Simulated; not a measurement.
# Pr4Fe8, a composed functional: a self-consistent calculation at fixed positions

Program: an electronic-structure code (development build), plane waves with its own PAW datasets. The cell is a slab in vacuum. It was generated, and needn't be a real material.

## Input

Lengths are in Å, energies in eV and positions fractional. Keys for the starting density, mixing and convergence are left out.

```yaml
crystal:
  lattice:
    - [5.47088, 0.0, 0.0]
    - [-2.667471, 9.050655, 0.0]
    - [0.0, 0.0, 20.5606426]
  atoms:
    - { symbol: Pr, position: [0.879801, 0.06282, 0.4134112] }
    - { symbol: Pr, position: [0.686955, 0.534891, 0.54184969] }
    - { symbol: Pr, position: [0.116348, 0.444942, 0.44115122] }
    - { symbol: Pr, position: [0.897094, 0.912719, 0.56074026] }
    - { symbol: Fe, position: [0.401053, 0.997815, 0.50175369] }
    - { symbol: Fe, position: [0.167566, 0.444943, 0.5865888] }
    - { symbol: Fe, position: [0.994385, 0.744117, 0.42978398] }
    - { symbol: Fe, position: [0.770193, 0.225976, 0.56447645] }
    - { symbol: Fe, position: [0.564525, 0.78358, 0.44073367] }
    - { symbol: Fe, position: [0.300046, 0.272809, 0.54505811] }
    - { symbol: Fe, position: [0.547414, 0.274378, 0.42095207] }
    - { symbol: Fe, position: [0.245796, 0.740468, 0.55064235] }
kpoints:
  mp_grid: { grid: [4, 2, 1], shift: [0.0, 0.5, 0.0] }
magnetization:
  spin_polarized: false
scf:
  occupations: { method: fermi_dirac, width: 0.023 }
  lower_state_search: "off"
hamiltonian:
  pseudopotentials: { kind: paw }
  xc: { exchange: rpbe, correlation: pbe }
efield:
  axis: 3
  dipole_correction: true
  amplitude: 0.0
basis:
  ecutwfc: 420
```

## Result

- Free energy: -63641.1521 eV per cell, -5303.4293 eV per atom (its zero depends on the PAW datasets)
- Energy extrapolated to zero smearing: -63641.0800 eV per cell
- Valence electrons: 180
- k-points at the start of the run: 4
- Spin: not polarised

Electrons near each atom are the smooth valence density's integral over a sphere (radii in Å: Pr 1.40, Fe 1.40). The spheres may overlap, only waves up to 11 Å⁻¹ are summed, and the values aren't ionic charges.

| Atom | Electrons |
|---|---|
| Pr 1 | 10.43 |
| Pr 2 | 10.46 |
| Pr 3 | 10.41 |
| Pr 4 | 10.44 |
| Fe 5 | 15.28 |
| Fe 6 | 15.58 |
| Fe 7 | 15.21 |
| Fe 8 | 15.18 |
| Fe 9 | 15.33 |
| Fe 10 | 15.57 |
| Fe 11 | 15.13 |
| Fe 12 | 15.29 |

Long-wave Fourier components of the smooth valence density, as its integral over the cell times exp(-iG·r), in electrons:

| h k l | d, Å | Re | Im |
|---|---|---|---|
| 0 0 1 | 20.561 | -164 | 0.82 |
| 0 0 2 | 10.280 | 122 | -2.98 |
| 0 1 0 | 9.051 | -1.33 | -4.68 |
| 0 1 1 | 8.284 | 6.63 | -4.75 |
| 0 1 -1 | 8.284 | -6.23 | 11.0 |
| 0 0 3 | 6.854 | -65.6 | 6.95 |
| 0 1 2 | 6.793 | -9.29 | 13.6 |
| 0 1 -2 | 6.793 | 15.1 | -12.0 |
| 0 1 3 | 5.464 | 9.35 | -18.5 |
| 0 1 -3 | 5.464 | -23.9 | 7.92 |
| 1 0 0 | 5.248 | -1.53 | -9.38 |
| 1 -1 0 | 5.226 | -13.2 | 3.46 |
| 0 0 4 | 5.140 | 9.48 | -12.1 |
| 1 0 1 | 5.085 | 13.5 | 13.7 |

This state isn't known to be the ground state.
